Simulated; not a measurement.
# HfSnNi, PBE +U: a self-consistent calculation at fixed positions

Program: an electronic-structure code (development build), plane waves with its own PAW datasets. The cell is a slab in vacuum. It was generated, and needn't be a real material.

## Input

Lengths are in Å, energies in eV and positions fractional. Keys for the starting density, mixing and convergence are left out.

```yaml
crystal:
  lattice:
    - [4.442928, 0.0, 0.0]
    - [2.29946, 3.827175, 0.0]
    - [0.0, 0.0, 18.79006395]
  atoms:
    - { symbol: Hf, position: [0.410121, 0.390335, 0.50985053] }
    - { symbol: Sn, position: [0.077472, 0.064633, 0.45236674] }
    - { symbol: Ni, position: [0.692949, 0.77049, 0.54763326], spin: 2.0 }
kpoints:
  mp_grid: { grid: [5, 5, 1], shift: [0.5, 0.5, 0.0] }
magnetization:
  spin_polarized: true
scf:
  occupations: { method: fermi_dirac }
hamiltonian:
  pseudopotentials: { kind: paw }
  xc: pbe
  hubbard: { sites: [{ species: Ni, l: d, u_eff: 6.19 }], projectors: atomic }
efield:
  axis: 3
  dipole_correction: true
  amplitude: -0.287
basis:
  ecutwfc: 420
```

## Result

- Free energy: -27580.4633 eV per cell, -9193.4878 eV per atom (its zero depends on the PAW datasets)
- Energy extrapolated to zero smearing: -27580.4165 eV per cell
- Valence electrons: 58
- k-points at the start of the run: 13
- Spin: collinear
- Total spin moment of the cell: about 1.1 μB

Electrons near each atom are the smooth valence density's integral over a sphere (radii in Å: Hf 1.40, Sn 1.40, Ni 1.38). The spheres may overlap, only waves up to 11 Å⁻¹ are summed, and the values aren't ionic charges. The spin moments are the program's own, from other spheres that don't overlap.

| Atom | Electrons | Spin moment, μB |
|---|---|---|
| Hf 1 | 24.00 | 0.01 |
| Sn 2 | 12.40 | 0.01 |
| Ni 3 | 17.39 | 0.99 |

Eigenvalues of the Hubbard occupation matrices (spin up; spin down):

- Ni 3 3d: 0.97 0.97 0.98 0.99 1.00; 0.03 0.96 0.96 0.97 0.99

Long-wave Fourier components of the smooth valence density, as its integral over the cell times exp(-iG·r), in electrons:

| h k l | d, Å | Re | Im |
|---|---|---|---|
| 0 0 1 | 18.790 | -55.8 | 2.81 |
| 0 0 2 | 9.395 | 49.7 | -5.50 |
| 0 0 3 | 6.263 | -40.9 | 7.90 |
| 0 0 4 | 4.697 | 30.8 | -9.86 |
| 1 1 0 | 3.876 | -2.26 | 7.78 |
| 0 1 0 | 3.827 | -4.31 | -1.59 |
| 1 0 0 | 3.808 | -13.2 | -1.12 |
| 1 1 1 | 3.796 | -0.39 | -13.8 |
| 1 1 -1 | 3.796 | 4.25 | -2.53 |
| 0 0 5 | 3.758 | -20.8 | 11.2 |
| 0 1 1 | 3.750 | 0.07 | -0.92 |
| 0 1 -1 | 3.750 | 9.41 | 4.90 |
| 1 0 1 | 3.732 | 8.54 | -3.50 |
| 1 0 -1 | 3.732 | 18.0 | 6.42 |

This state isn't known to be the ground state.
